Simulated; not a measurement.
# Ru3B2Ce, a composed functional: a self-consistent calculation at fixed positions

Program: an electronic-structure code (development build), plane waves with its own PAW datasets. The cell is strained, with displaced atoms. It was generated, and needn't be a real material.

## Input

Lengths are in Å, energies in eV and positions fractional. Keys for the starting density, mixing and convergence are left out.

```yaml
crystal:
  lattice:
    - [5.49877523, 0.00110236, -0.00028637]
    - [-2.74843295, 4.764631, 0.00081886]
    - [-0.00015497, 0.00042221, 2.97785556]
  atoms:
    - { symbol: Ru, position: [0.51195428, 0.00051539, 0.50992212] }
    - { symbol: Ru, position: [0.49766539, 0.49258489, 0.49928857] }
    - { symbol: Ru, position: [0.99902198, 0.49888199, 0.48046317] }
    - { symbol: B, position: [0.32876091, 0.67102542, 0.0125257] }
    - { symbol: B, position: [0.65834804, 0.32388803, 0.97763506] }
    - { symbol: Ce, position: [0.99207658, 0.99636641, 0.99628541] }
kpoints:
  mp_grid: { grid: [2, 2, 4], shift: [0, 0, 0] }
magnetization:
  spin_polarized: false
scf:
  occupations: { method: gaussian, width: 0.2668 }
hamiltonian:
  pseudopotentials: { kind: paw }
  xc:
    exchange: pbe
    correlation: pbe
    exx: [{ coeff: 0.249, omega: 0.858 }, { coeff: 0.103 }]
basis:
  ecutwfc: 420
```

## Result

The hybrid ran on the mesh above. Its free energy and density were then corrected to a 4×4×6 mesh, by adding the change that a PBE run showed between the two meshes.

- Free energy: -24534.5734 eV per cell, -4089.0956 eV per atom (its zero depends on the PAW datasets)
- Valence electrons: 66
- k-points at the start of the run: 12
- Spin: not polarised

Electrons near each atom are the smooth valence density's integral over a sphere (radii in Å: Ru 1.40, B 1.15, Ce 1.40). The spheres may overlap, only waves up to 11 Å⁻¹ are summed, and the values aren't ionic charges.

| Atom | Electrons |
|---|---|
| Ru 1 | 15.66 |
| Ru 2 | 15.57 |
| Ru 3 | 15.59 |
| B 4 | 3.19 |
| B 5 | 3.25 |
| Ce 6 | 9.43 |

Long-wave Fourier components of the smooth valence density, as its integral over the cell times exp(-iG·r), in electrons:

| h k l | d, Å | Re | Im |
|---|---|---|---|
| 0 1 0 | 4.765 | -7.07 | -0.59 |
| 1 0 0 | 4.764 | -7.26 | 1.17 |
| 1 -1 0 | 4.762 | -7.33 | 0.69 |
| 0 0 1 | 2.978 | -21.6 | -0.43 |
| 1 1 0 | 2.751 | -2.92 | 1.55 |
| 1 -2 0 | 2.750 | -2.88 | 1.29 |
| 2 -1 0 | 2.749 | -3.04 | -0.72 |
| 0 1 1 | 2.526 | 10.3 | 2.11 |
| 1 0 1 | 2.525 | 9.88 | -1.88 |
| 1 -1 -1 | 2.525 | 9.81 | -0.77 |
| 1 0 -1 | 2.525 | 10.4 | 1.02 |
| 0 1 -1 | 2.525 | 9.92 | -1.07 |
| 1 -1 1 | 2.525 | 10.1 | 0.23 |
| 0 2 0 | 2.383 | 23.9 | 0.83 |

This state isn't known to be the ground state.
